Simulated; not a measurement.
# Ge2Cl6Rb2, revPBE: a self-consistent calculation at fixed positions

Program: an electronic-structure code (development build), plane waves with its own PAW datasets. The cell is disordered. It was generated, and needn't be a real material.

## Input

Lengths are in Å, energies in eV and positions fractional. Keys for the starting density, mixing and convergence are left out.

```yaml
crystal:
  lattice:
    - [5.075826, 1.480698, -0.10093]
    - [-0.130217, 7.141924, -1.362792]
    - [0.375173, -0.944292, 9.760783]
  atoms:
    - { symbol: Ge, position: [0.373953, 0.086695, 0.739307] }
    - { symbol: Ge, position: [0.680562, 0.92019, 0.3271] }
    - { symbol: Cl, position: [0.135675, 0.045214, 0.434935] }
    - { symbol: Cl, position: [0.014614, 0.424298, 0.623892] }
    - { symbol: Cl, position: [0.494905, 0.658925, 0.610006] }
    - { symbol: Cl, position: [0.625638, 0.535238, 0.323603] }
    - { symbol: Cl, position: [0.055829, 0.664434, 0.454584] }
    - { symbol: Cl, position: [0.01468, 0.812767, 0.771411] }
    - { symbol: Rb, position: [0.232512, 0.224849, 0.135262] }
    - { symbol: Rb, position: [0.607074, 0.587567, 0.951795] }
kpoints:
  mp_grid: { grid: [4, 3, 2], shift: [0.5, 0.0, 0.0] }
magnetization:
  spin_polarized: false
scf:
  occupations: { method: fermi_dirac }
  lower_state_search: "off"
hamiltonian:
  pseudopotentials: { kind: paw }
  xc: revpbe
basis:
  ecutwfc: 420
```

## Result

- Free energy: -21636.9242 eV per cell, -2163.6924 eV per atom (its zero depends on the PAW datasets)
- Energy extrapolated to zero smearing: -21636.8128 eV per cell
- Valence electrons: 88
- k-points at the start of the run: 12
- Spin: not polarised

Electrons near each atom are the smooth valence density's integral over a sphere (radii in Å: Ge 1.40, Cl 1.28, Rb 1.40). The spheres may overlap, only waves up to 11 Å⁻¹ are summed, and the values aren't ionic charges.

| Atom | Electrons |
|---|---|
| Ge 1 | 12.19 |
| Ge 2 | 12.25 |
| Cl 3 | 6.10 |
| Cl 4 | 6.08 |
| Cl 5 | 6.07 |
| Cl 6 | 6.13 |
| Cl 7 | 6.07 |
| Cl 8 | 6.08 |
| Rb 9 | 7.45 |
| Rb 10 | 7.43 |

Long-wave Fourier components of the smooth valence density, as its integral over the cell times exp(-iG·r), in electrons:

| h k l | d, Å | Re | Im |
|---|---|---|---|
| 0 0 1 | 9.394 | -18.5 | 2.89 |
| 0 1 0 | 6.719 | 6.99 | 9.21 |
| 0 1 -1 | 6.413 | -4.22 | -7.33 |
| 1 0 0 | 5.092 | -7.05 | -3.37 |
| 0 1 1 | 4.842 | -2.61 | -8.77 |
| 1 1 0 | 4.717 | -19.6 | -9.36 |
| 0 0 2 | 4.697 | -13.3 | 7.44 |
| 1 0 1 | 4.613 | 7.22 | 0.05 |
| 0 1 -2 | 4.511 | -2.92 | -5.01 |
| 1 1 -1 | 4.471 | -1.97 | -2.60 |
| 1 0 -1 | 4.352 | -20.0 | -0.99 |
| 1 1 1 | 3.999 | 6.60 | -2.82 |
| 1 -1 1 | 3.634 | 23.0 | -13.3 |
| 1 -1 0 | 3.616 | 12.5 | -6.14 |

This state isn't known to be the ground state.
